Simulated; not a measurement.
# V2F6Na2, PBE +U: a self-consistent calculation at fixed positions

Program: an electronic-structure code (development build), plane waves with its own PAW datasets. The cell is a known structure type with other elements put in, at an estimated volume. It was generated, and needn't be a real material.

## Input

Lengths are in Å, energies in eV and positions fractional. Keys for the starting density, mixing and convergence are left out.

```yaml
crystal:
  lattice:
    - [4.16590262, 0.0, 0.0]
    - [0.0, 4.16590262, 0.0]
    - [0.0, 0.0, 8.33180524]
  atoms:
    - { symbol: V, position: [0.0, 0.0, 0.0], spin: 2.0 }
    - { symbol: V, position: [0.0, 0.0, 0.5], spin: -2.0 }
    - { symbol: F, position: [0.5, 0.0, 0.0] }
    - { symbol: F, position: [0.5, 0.0, 0.5] }
    - { symbol: F, position: [0.0, 0.5, 0.0] }
    - { symbol: F, position: [0.0, 0.5, 0.5] }
    - { symbol: F, position: [0.0, 0.0, 0.25] }
    - { symbol: F, position: [0.0, 0.0, 0.75] }
    - { symbol: Na, position: [0.5, 0.5, 0.25] }
    - { symbol: Na, position: [0.5, 0.5, 0.75] }
kpoints:
  mp_grid: { grid: [4, 4, 2], shift: [0.0, 0.0, 0.0] }
magnetization:
  spin_polarized: true
scf:
  occupations: { method: gaussian, width: 0.0123 }
hamiltonian:
  pseudopotentials: { kind: paw }
  xc: pbe
  hubbard:
    sites: [{ species: V, l: d, u_eff: 5.23 }]
    projectors: all-electron-ortho-atomic
basis:
  ecutwfc: 420
```

## Result

- Free energy: -13653.5900 eV per cell, -1365.3590 eV per atom (its zero depends on the PAW datasets)
- Energy extrapolated to zero smearing: -13653.5900 eV per cell
- Valence electrons: 86
- k-points at the start of the run: 12
- Spin: collinear
- Total spin moment of the cell: about 0.0 μB

Electrons near each atom are the smooth valence density's integral over a sphere (radii in Å: V 1.40, F 0.96, Na 1.40). The spheres may overlap, only waves up to 11 Å⁻¹ are summed, and the values aren't ionic charges. The spin moments are the program's own, from other spheres that don't overlap.

| Atom | Electrons | Spin moment, μB |
|---|---|---|
| V 1 | 12.22 | 2.27 |
| V 2 | 12.22 | -2.27 |
| F 3 | 6.74 | 0.02 |
| F 4 | 6.74 | -0.02 |
| F 5 | 6.74 | 0.02 |
| F 6 | 6.74 | -0.02 |
| F 7 | 6.74 | 0.00 |
| F 8 | 6.74 | 0.00 |
| Na 9 | 8.07 | 0.00 |
| Na 10 | 8.07 | 0.00 |

Long-wave Fourier components of the smooth valence density, as its integral over the cell times exp(-iG·r), in electrons:

| h k l | d, Å | Re | Im |
|---|---|---|---|
| 0 0 2 | 4.166 | 17.7 | 0.00 |
| 0 1 0 | 4.166 | 17.7 | 0.00 |
| 1 0 0 | 4.166 | 17.7 | 0.00 |
| 0 1 2 | 2.946 | 18.7 | 0.00 |
| 0 1 -2 | 2.946 | 18.7 | 0.00 |
| 1 0 2 | 2.946 | 18.7 | 0.00 |
| 1 0 -2 | 2.946 | 18.7 | 0.00 |
| 1 1 0 | 2.946 | 18.7 | 0.00 |
| 1 -1 0 | 2.946 | 18.7 | 0.00 |
| 1 1 2 | 2.405 | -26.5 | 0.00 |
| 1 1 -2 | 2.405 | -26.5 | 0.00 |
| 1 -1 2 | 2.405 | -26.5 | 0.00 |
| 1 -1 -2 | 2.405 | -26.5 | 0.00 |
| 0 0 4 | 2.083 | 48.3 | 0.00 |

This state isn't known to be the ground state.
